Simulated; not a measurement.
# Na6P2S8, PBEsol: a self-consistent calculation at fixed positions

Program: an electronic-structure code (development build), plane waves with its own PAW datasets. The cell is strained, with displaced atoms. It was generated, and needn't be a real material.

## Input

Lengths are in Å, energies in eV and positions fractional. Keys for the starting density, mixing and convergence are left out.

```yaml
crystal:
  lattice:
    - [6.657211, 0.02073, 0.063606]
    - [0.02073, 6.943198, -0.128041]
    - [0.064744, -0.130332, 6.712742]
  atoms:
    - { symbol: Na, position: [0.004037, 0.499722, 0.430498] }
    - { symbol: Na, position: [0.525505, 0.995793, 0.557227] }
    - { symbol: Na, position: [0.492206, 0.000907, 0.081794] }
    - { symbol: Na, position: [0.989941, 0.505564, 0.910337] }
    - { symbol: Na, position: [0.97312, 0.022215, 0.968947] }
    - { symbol: Na, position: [0.530066, 0.533962, 0.4939] }
    - { symbol: P, position: [0.025938, 0.99177, 0.476556] }
    - { symbol: P, position: [0.511684, 0.510053, 0.98514] }
    - { symbol: S, position: [0.30848, 0.359046, 0.165069] }
    - { symbol: S, position: [0.364217, 0.684575, 0.848077] }
    - { symbol: S, position: [0.697103, 0.641338, 0.120326] }
    - { symbol: S, position: [0.671885, 0.32085, 0.842728] }
    - { symbol: S, position: [0.801305, 0.133333, 0.3437] }
    - { symbol: S, position: [0.832445, 0.7871, 0.654775] }
    - { symbol: S, position: [0.193487, 0.855712, 0.333604] }
    - { symbol: S, position: [0.120343, 0.184376, 0.680367] }
kpoints:
  mp_grid: { grid: [3, 3, 3], shift: [0.5, 0.0, 0.5] }
magnetization:
  spin_polarized: false
scf:
  occupations: { method: fermi_dirac }
  lower_state_search: "off"
hamiltonian:
  pseudopotentials: { kind: paw }
  xc: pbesol
basis:
  ecutwfc: 420
```

## Result

- Free energy: -17423.9692 eV per cell, -1088.9981 eV per atom (its zero depends on the PAW datasets)
- Energy extrapolated to zero smearing: -17423.9692 eV per cell
- Valence electrons: 112
- k-points at the start of the run: 14
- Spin: not polarised

Electrons near each atom are the smooth valence density's integral over a sphere (radii in Å: Na 1.40, P 1.39, S 1.32). The spheres may overlap, only waves up to 11 Å⁻¹ are summed, and the values aren't ionic charges.

| Atom | Electrons |
|---|---|
| Na 1 | 8.31 |
| Na 2 | 8.39 |
| Na 3 | 8.32 |
| Na 4 | 8.47 |
| Na 5 | 8.36 |
| Na 6 | 8.28 |
| P 7 | 6.18 |
| P 8 | 6.72 |
| S 9 | 5.43 |
| S 10 | 5.76 |
| S 11 | 5.88 |
| S 12 | 5.68 |
| S 13 | 5.53 |
| S 14 | 5.37 |
| S 15 | 5.91 |
| S 16 | 5.56 |

Long-wave Fourier components of the smooth valence density, as its integral over the cell times exp(-iG·r), in electrons:

| h k l | d, Å | Re | Im |
|---|---|---|---|
| 0 1 0 | 6.939 | -0.88 | 2.04 |
| 0 0 1 | 6.708 | 0.52 | 1.63 |
| 1 0 0 | 6.656 | 0.46 | 5.67 |
| 0 1 -1 | 4.917 | -1.26 | -0.39 |
| 1 1 0 | 4.820 | -2.05 | -4.64 |
| 1 -1 0 | 4.788 | -1.52 | 3.17 |
| 1 0 1 | 4.771 | -3.19 | 3.14 |
| 0 1 1 | 4.734 | -1.43 | -4.34 |
| 1 0 -1 | 4.680 | 2.94 | -3.80 |
| 1 -1 1 | 3.973 | -0.05 | 1.74 |
| 1 1 -1 | 3.937 | -0.77 | -0.95 |
| 1 1 1 | 3.892 | 3.74 | 0.89 |
| 1 -1 -1 | 3.825 | 2.34 | -1.98 |
| 0 2 0 | 3.470 | 33.6 | -6.01 |

This state isn't known to be the ground state.
